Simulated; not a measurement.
# Bi2K6, a composed functional: a self-consistent calculation at fixed positions

Program: an electronic-structure code (development build), plane waves with its own PAW datasets. The cell matches entry 1010295 of the Crystallography Open Database, at 1.038 times its volume per atom.

## Input

Lengths are in Å, energies in eV and positions fractional. Keys for the starting density, mixing and convergence are left out.

```yaml
crystal:
  lattice:
    - [3.127823, 5.417544, 0.0]
    - [-3.127823, 5.417544, 0.0]
    - [0.0, 0.0, 11.070408]
  atoms:
    - { symbol: Bi, position: [0.3333, 0.3334, 0.25] }
    - { symbol: Bi, position: [0.6666, 0.6667, 0.75] }
    - { symbol: K, position: [0.0, 0.0, 0.25] }
    - { symbol: K, position: [0.0, 0.0, 0.75] }
    - { symbol: K, position: [0.3333, 0.3334, 0.583] }
    - { symbol: K, position: [0.6666, 0.6667, 0.083] }
    - { symbol: K, position: [0.3333, 0.3334, 0.917] }
    - { symbol: K, position: [0.6667, 0.6667, 0.417] }
kpoints:
  mp_grid: { grid: [2, 2, 1], shift: [0, 0, 0] }
magnetization:
  spin_polarized: false
scf:
  occupations: { method: fermi_dirac, width: 0.0347 }
hamiltonian:
  pseudopotentials: { kind: paw }
  xc:
    exchange: pbe
    correlation: pbe
    exx: { coeff: 0.246, omega: 0.178 }
basis:
  ecutwfc: 420
```

## Result

The hybrid ran on the mesh above. Its free energy and density were then corrected to a 4×4×2 mesh, by adding the change that a PBE run showed between the two meshes.

- Free energy: -34035.8856 eV per cell, -4254.4857 eV per atom (its zero depends on the PAW datasets)
- Valence electrons: 84
- k-points at the start of the run: 4
- Spin: not polarised

Electrons near each atom are the smooth valence density's integral over a sphere (radii in Å: Bi 1.40, K 1.40). The spheres may overlap, only waves up to 11 Å⁻¹ are summed, and the values aren't ionic charges.

| Atom | Electrons |
|---|---|
| Bi 1 | 12.87 |
| Bi 2 | 12.87 |
| K 3 | 7.84 |
| K 4 | 7.84 |
| K 5 | 7.82 |
| K 6 | 7.82 |
| K 7 | 7.82 |
| K 8 | 7.82 |

Long-wave Fourier components of the smooth valence density, as its integral over the cell times exp(-iG·r), in electrons:

| h k l | d, Å | Re | Im |
|---|---|---|---|
| 0 0 2 | 5.535 | -25.2 | 0.00 |
| 0 1 0 | 5.418 | -12.6 | 0.01 |
| 1 0 0 | 5.418 | -12.6 | -0.01 |
| 1 1 0 | 5.418 | -12.5 | 0.00 |
| 0 1 1 | 4.866 | -8.58 | 0.00 |
| 0 1 -1 | 4.866 | 8.58 | 0.00 |
| 1 0 1 | 4.866 | -8.58 | -0.01 |
| 1 0 -1 | 4.866 | 8.57 | 0.00 |
| 1 1 1 | 4.866 | 8.58 | 0.00 |
| 1 1 -1 | 4.866 | -8.57 | 0.00 |
| 0 1 2 | 3.872 | -8.38 | 0.00 |
| 0 1 -2 | 3.872 | -8.38 | 0.00 |
| 1 0 2 | 3.872 | -8.38 | 0.01 |
| 1 0 -2 | 3.872 | -8.38 | 0.00 |

This state isn't known to be the ground state.
